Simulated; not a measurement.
# B3H2O5, PBE: a self-consistent calculation at fixed positions

Program: an electronic-structure code (development build), plane waves with its own PAW datasets. The cell is a crystal's, with a point defect. It was generated, and needn't be a real material.

## Input

Lengths are in Å, energies in eV and positions fractional. Keys for the starting density, mixing and convergence are left out.

```yaml
crystal:
  lattice:
    - [2.273043, 3.914773, 0.022814]
    - [-2.227235, 3.888326, -0.011982]
    - [0.021069, -2.594503, 4.635973]
  atoms:
    - { symbol: B, position: [0.267128, 0.254446, 0.761134] }
    - { symbol: B, position: [0.743827, 0.731022, 0.222521] }
    - { symbol: H, position: [0.006945, 0.95842, 0.991786] }
    - { symbol: H, position: [0.528963, 0.500264, 0.486685] }
    - { symbol: O, position: [0.546562, 0.972164, 0.759389] }
    - { symbol: O, position: [0.253075, 0.571545, 0.763709] }
    - { symbol: O, position: [0.959789, 0.231939, 0.753549] }
    - { symbol: B, position: [0.473016, 0.027531, 0.265049] }
    - { symbol: O, position: [0.778305, 0.431711, 0.251169] }
    - { symbol: O, position: [0.059, 0.721625, 0.252397] }
kpoints:
  mp_grid: { grid: [5, 5, 4], shift: [0.5, 0.0, 0.5] }
magnetization:
  spin_polarized: false
scf:
  occupations: { method: fermi_dirac }
  lower_state_search: "off"
hamiltonian:
  pseudopotentials: { kind: paw }
  xc: pbe
total_charge: 2
basis:
  ecutwfc: 420
```

## Result

- Free energy: -3326.9398 eV per cell, -332.6940 eV per atom (its zero depends on the PAW datasets)
- Energy extrapolated to zero smearing: -3326.8135 eV per cell
- Valence electrons: 39
- k-points at the start of the run: 50
- Spin: not polarised

Electrons near each atom are the smooth valence density's integral over a sphere (radii in Å: B 1.15, H 0.66, O 0.95). The spheres may overlap, only waves up to 11 Å⁻¹ are summed, and the values aren't ionic charges.

| Atom | Electrons |
|---|---|
| B 1 | 5.47 |
| B 2 | 5.21 |
| H 3 | 0.30 |
| H 4 | 0.29 |
| O 5 | 5.62 |
| O 6 | 5.46 |
| O 7 | 5.39 |
| B 8 | 2.40 |
| O 9 | 5.52 |
| O 10 | 5.50 |

Long-wave Fourier components of the smooth valence density, as its integral over the cell times exp(-iG·r), in electrons:

| h k l | d, Å | Re | Im |
|---|---|---|---|
| 0 0 1 | 4.639 | 1.06 | 3.32 |
| 1 0 0 | 3.786 | 3.60 | 0.90 |
| 1 1 -1 | 3.754 | 0.46 | 1.99 |
| 0 1 0 | 3.724 | -3.05 | 1.09 |
| 1 1 0 | 3.407 | -2.04 | 0.41 |
| 0 1 -1 | 3.405 | -6.40 | -4.56 |
| 1 0 -1 | 3.393 | -7.04 | 3.66 |
| 1 0 1 | 2.621 | 6.74 | -3.82 |
| 1 1 -2 | 2.593 | 3.07 | -0.40 |
| 0 1 1 | 2.575 | 6.21 | 4.51 |
| 0 0 2 | 2.320 | -19.1 | 1.32 |
| 0 1 -2 | 2.274 | 2.31 | -0.53 |
| 1 1 1 | 2.269 | -0.67 | -1.23 |
| 2 1 -1 | 2.263 | -6.46 | -2.75 |

This state isn't known to be the ground state.
